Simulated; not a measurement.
# BiAgCs2Br6, PBE: a self-consistent calculation at fixed positions

Program: an electronic-structure code (development build), plane waves with its own PAW datasets. The cell is strained, with displaced atoms. It was generated, and needn't be a real material.

## Input

Lengths are in Å, energies in eV and positions fractional. Keys for the starting density, mixing and convergence are left out.

```yaml
crystal:
  lattice:
    - [0.016889, 5.551626, 5.464203]
    - [5.470859, 0.028207, 5.452885]
    - [5.524113, 5.593561, -0.025047]
  atoms:
    - { symbol: Bi, position: [0.978784, 0.994753, 0.01497] }
    - { symbol: Ag, position: [0.4139, 0.511491, 0.513714] }
    - { symbol: Cs, position: [0.221111, 0.286404, 0.225273] }
    - { symbol: Cs, position: [0.793886, 0.739467, 0.705334] }
    - { symbol: Br, position: [0.19419, 0.735839, 0.288138] }
    - { symbol: Br, position: [0.318414, 0.755447, 0.669285] }
    - { symbol: Br, position: [0.705417, 0.30798, 0.760157] }
    - { symbol: Br, position: [0.744868, 0.260713, 0.299221] }
    - { symbol: Br, position: [0.222637, 0.253931, 0.751527] }
    - { symbol: Br, position: [0.726897, 0.75905, 0.229323] }
kpoints:
  mp_grid: { grid: [3, 3, 3], shift: [0.5, 0.5, 0.5] }
magnetization:
  spin_polarized: false
scf:
  occupations: { method: fermi_dirac }
  lower_state_search: "off"
hamiltonian:
  pseudopotentials: { kind: paw }
  xc: pbe
basis:
  ecutwfc: 420
```

## Result

- Free energy: -48037.2172 eV per cell, -4803.7217 eV per atom (its zero depends on the PAW datasets)
- Energy extrapolated to zero smearing: -48037.2170 eV per cell
- Valence electrons: 94
- k-points at the start of the run: 14
- Spin: not polarised

Electrons near each atom are the smooth valence density's integral over a sphere (radii in Å: Bi 1.40, Ag 1.40, Cs 1.40, Br 1.40). The spheres may overlap, only waves up to 11 Å⁻¹ are summed, and the values aren't ionic charges.

| Atom | Electrons |
|---|---|
| Bi 1 | 12.63 |
| Ag 2 | 18.26 |
| Cs 3 | 6.68 |
| Cs 4 | 6.70 |
| Br 5 | 6.22 |
| Br 6 | 6.18 |
| Br 7 | 6.07 |
| Br 8 | 6.08 |
| Br 9 | 6.20 |
| Br 10 | 6.11 |

Long-wave Fourier components of the smooth valence density, as its integral over the cell times exp(-iG·r), in electrons:

| h k l | d, Å | Re | Im |
|---|---|---|---|
| 0 0 1 | 6.404 | -10.2 | -0.04 |
| 1 1 1 | 6.365 | -4.29 | -5.14 |
| 1 0 0 | 6.340 | -1.29 | -6.53 |
| 0 1 0 | 6.322 | -9.13 | 2.10 |
| 1 0 1 | 5.558 | 25.2 | 5.18 |
| 0 1 1 | 5.489 | 27.4 | -8.35 |
| 1 1 0 | 5.471 | 24.0 | 8.95 |
| 1 1 2 | 3.930 | 25.4 | 10.3 |
| 0 1 -1 | 3.904 | 24.3 | -1.65 |
| 2 1 1 | 3.894 | 19.4 | 5.74 |
| 1 0 -1 | 3.888 | 22.3 | 13.5 |
| 1 -1 0 | 3.881 | 22.8 | 8.94 |
| 1 2 1 | 3.862 | 23.8 | 5.22 |
| 1 0 2 | 3.359 | -6.72 | -5.40 |

This state isn't known to be the ground state.
